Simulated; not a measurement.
# H10Hf6, r2SCAN: a self-consistent calculation at fixed positions

Program: an electronic-structure code (development build), plane waves with its own PAW datasets. The cell is a known structure type with other elements put in, at an estimated volume, with no exact symmetry. It was generated, and needn't be a real material.

## Input

Lengths are in Å, energies in eV and positions fractional. Keys for the starting density, mixing and convergence are left out.

```yaml
crystal:
  lattice:
    - [5.10185492, -0.03460034, -0.05142556]
    - [-0.06653365, 9.98630741, 0.12960157]
    - [-0.03916818, 0.0513332, 3.91596171]
  atoms:
    - { symbol: H, position: [0.30451, 0.379998, 0.507976] }
    - { symbol: H, position: [0.698059, 0.614243, 0.500631] }
    - { symbol: H, position: [0.800226, 0.114243, 0.500909] }
    - { symbol: H, position: [0.190741, 0.883259, 0.508059] }
    - { symbol: Hf, position: [0.003126, 0.998692, 0.006093] }
    - { symbol: Hf, position: [0.506855, 0.497422, 0.002309] }
    - { symbol: Hf, position: [0.355834, 0.132152, 0.508094] }
    - { symbol: Hf, position: [0.643873, 0.873419, 0.492652] }
    - { symbol: Hf, position: [0.851536, 0.369288, 0.508384] }
    - { symbol: Hf, position: [0.148705, 0.62951, 0.506651] }
    - { symbol: H, position: [0.00158, 0.499978, 0.993715] }
    - { symbol: H, position: [0.49968, 0.999011, 0.99875] }
    - { symbol: H, position: [0.117516, 0.230807, 0.001194] }
    - { symbol: H, position: [0.882106, 0.773218, 0.010139] }
    - { symbol: H, position: [0.621273, 0.270233, 0.996515] }
    - { symbol: H, position: [0.383011, 0.728519, 0.007287] }
kpoints:
  mp_grid: { grid: [4, 2, 5], shift: [0.5, 0.5, 0.0] }
magnetization:
  spin_polarized: false
scf:
  occupations: { method: fermi_dirac }
  lower_state_search: "off"
hamiltonian:
  pseudopotentials: { kind: paw }
  xc: r2scan
basis:
  ecutwfc: 500
```

## Result

- Free energy: -94553.2021 eV per cell, -5909.5751 eV per atom (its zero depends on the PAW datasets)
- Energy extrapolated to zero smearing: -94553.0602 eV per cell
- Valence electrons: 166
- k-points at the start of the run: 20
- Spin: not polarised

Electrons near each atom are the smooth valence density's integral over a sphere (radii in Å: H 0.66, Hf 1.40). The spheres may overlap, only waves up to 11 Å⁻¹ are summed, and the values aren't ionic charges.

| Atom | Electrons |
|---|---|
| H 1 | 0.59 |
| H 2 | 0.58 |
| H 3 | 0.59 |
| H 4 | 0.58 |
| Hf 5 | 23.95 |
| Hf 6 | 23.95 |
| Hf 7 | 23.85 |
| Hf 8 | 23.85 |
| Hf 9 | 23.87 |
| Hf 10 | 23.83 |
| H 11 | 0.58 |
| H 12 | 0.59 |
| H 13 | 0.58 |
| H 14 | 0.58 |
| H 15 | 0.58 |
| H 16 | 0.58 |

Long-wave Fourier components of the smooth valence density, as its integral over the cell times exp(-iG·r), in electrons:

| h k l | d, Å | Re | Im |
|---|---|---|---|
| 0 1 0 | 9.983 | 0.19 | -0.94 |
| 1 0 0 | 5.101 | -0.97 | 0.51 |
| 0 2 0 | 4.992 | 37.8 | 1.21 |
| 1 -1 0 | 4.566 | 6.07 | -1.57 |
| 1 1 0 | 4.518 | 7.39 | -0.05 |
| 0 0 1 | 3.914 | -38.7 | 0.99 |
| 0 1 1 | 3.677 | 1.50 | -1.30 |
| 0 1 -1 | 3.613 | -1.76 | 2.15 |
| 1 -2 0 | 3.591 | 59.1 | 1.63 |
| 1 2 0 | 3.545 | -59.0 | 1.04 |
| 0 3 0 | 3.328 | 0.41 | 1.43 |
| 1 0 -1 | 3.135 | -0.46 | -0.08 |
| 0 2 1 | 3.120 | 39.5 | -0.16 |
| 1 0 1 | 3.076 | 2.09 | 0.96 |

This state isn't known to be the ground state.
